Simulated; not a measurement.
# Eu2Lu2Cu2Se6, r2SCAN: a self-consistent calculation at fixed positions

Program: an electronic-structure code (development build), plane waves with its own PAW datasets. The cell is a slab in vacuum. It was generated, and needn't be a real material.

## Input

Lengths are in Å, energies in eV and positions fractional. Keys for the starting density, mixing and convergence are left out.

```yaml
crystal:
  lattice:
    - [7.125262, 0.0, 0.0]
    - [-0.096468, 10.54727, 0.0]
    - [0.0, 0.0, 16.443981]
  atoms:
    - { symbol: Eu, position: [0.547859, 0.746594, 0.080493] }
    - { symbol: Eu, position: [0.65557, 0.256322, 0.196365] }
    - { symbol: Lu, position: [0.099919, 0.002477, 0.146475] }
    - { symbol: Lu, position: [0.10088, 0.496371, 0.145801] }
    - { symbol: Cu, position: [0.07194, 0.75407, 0.013168] }
    - { symbol: Cu, position: [0.961428, 0.251147, 0.023204] }
    - { symbol: Se, position: [0.947275, 0.761134, 0.162163] }
    - { symbol: Se, position: [0.225371, 0.243589, 0.122119] }
    - { symbol: Se, position: [0.445923, 0.938729, 0.220082] }
    - { symbol: Se, position: [0.763228, 0.439268, 0.053913] }
    - { symbol: Se, position: [0.759303, 0.064475, 0.057403] }
    - { symbol: Se, position: [0.454639, 0.57528, 0.224858] }
kpoints:
  mp_grid: { grid: [3, 2, 1], shift: [0.5, 0.5, 0.0] }
magnetization:
  spin_polarized: false
scf:
  occupations: { method: fermi_dirac, width: 0.1383 }
  lower_state_search: standard
hamiltonian:
  pseudopotentials: { kind: paw }
  xc: r2scan
basis:
  ecutwfc: 500
```

## Result

- Free energy: -93172.0745 eV per cell, -7764.3395 eV per atom (its zero depends on the PAW datasets)
- Energy extrapolated to zero smearing: -93171.7186 eV per cell
- Valence electrons: 218
- k-points at the start of the run: 3
- Spin: not polarised

Electrons near each atom are the smooth valence density's integral over a sphere (radii in Å: Eu 1.40, Lu 1.40, Cu 1.40, Se 1.40). The spheres may overlap, only waves up to 11 Å⁻¹ are summed, and the values aren't ionic charges.

| Atom | Electrons |
|---|---|
| Eu 1 | 14.56 |
| Eu 2 | 14.59 |
| Lu 3 | 22.68 |
| Lu 4 | 22.58 |
| Cu 5 | 18.08 |
| Cu 6 | 18.32 |
| Se 7 | 15.02 |
| Se 8 | 15.10 |
| Se 9 | 14.92 |
| Se 10 | 14.98 |
| Se 11 | 14.98 |
| Se 12 | 14.90 |

Long-wave Fourier components of the smooth valence density, as its integral over the cell times exp(-iG·r), in electrons:

| h k l | d, Å | Re | Im |
|---|---|---|---|
| 0 0 1 | 16.444 | 142 | -133 |
| 0 1 0 | 10.547 | 1.55 | 0.29 |
| 0 1 1 | 8.878 | 3.40 | -5.59 |
| 0 1 -1 | 8.878 | -1.28 | -2.73 |
| 0 0 2 | 8.222 | 7.76 | -134 |
| 1 0 0 | 7.125 | 37.8 | -3.28 |
| 1 0 1 | 6.538 | 33.7 | 1.83 |
| 1 0 -1 | 6.538 | 59.2 | 10.8 |
| 0 1 2 | 6.484 | -5.43 | -10.2 |
| 0 1 -2 | 6.484 | 3.94 | -5.82 |
| 1 -1 0 | 5.929 | -13.3 | 6.31 |
| 1 1 0 | 5.879 | 16.0 | -10.0 |
| 1 -1 1 | 5.578 | -8.52 | 8.39 |
| 1 -1 -1 | 5.578 | -10.9 | 4.48 |

This state isn't known to be the ground state.
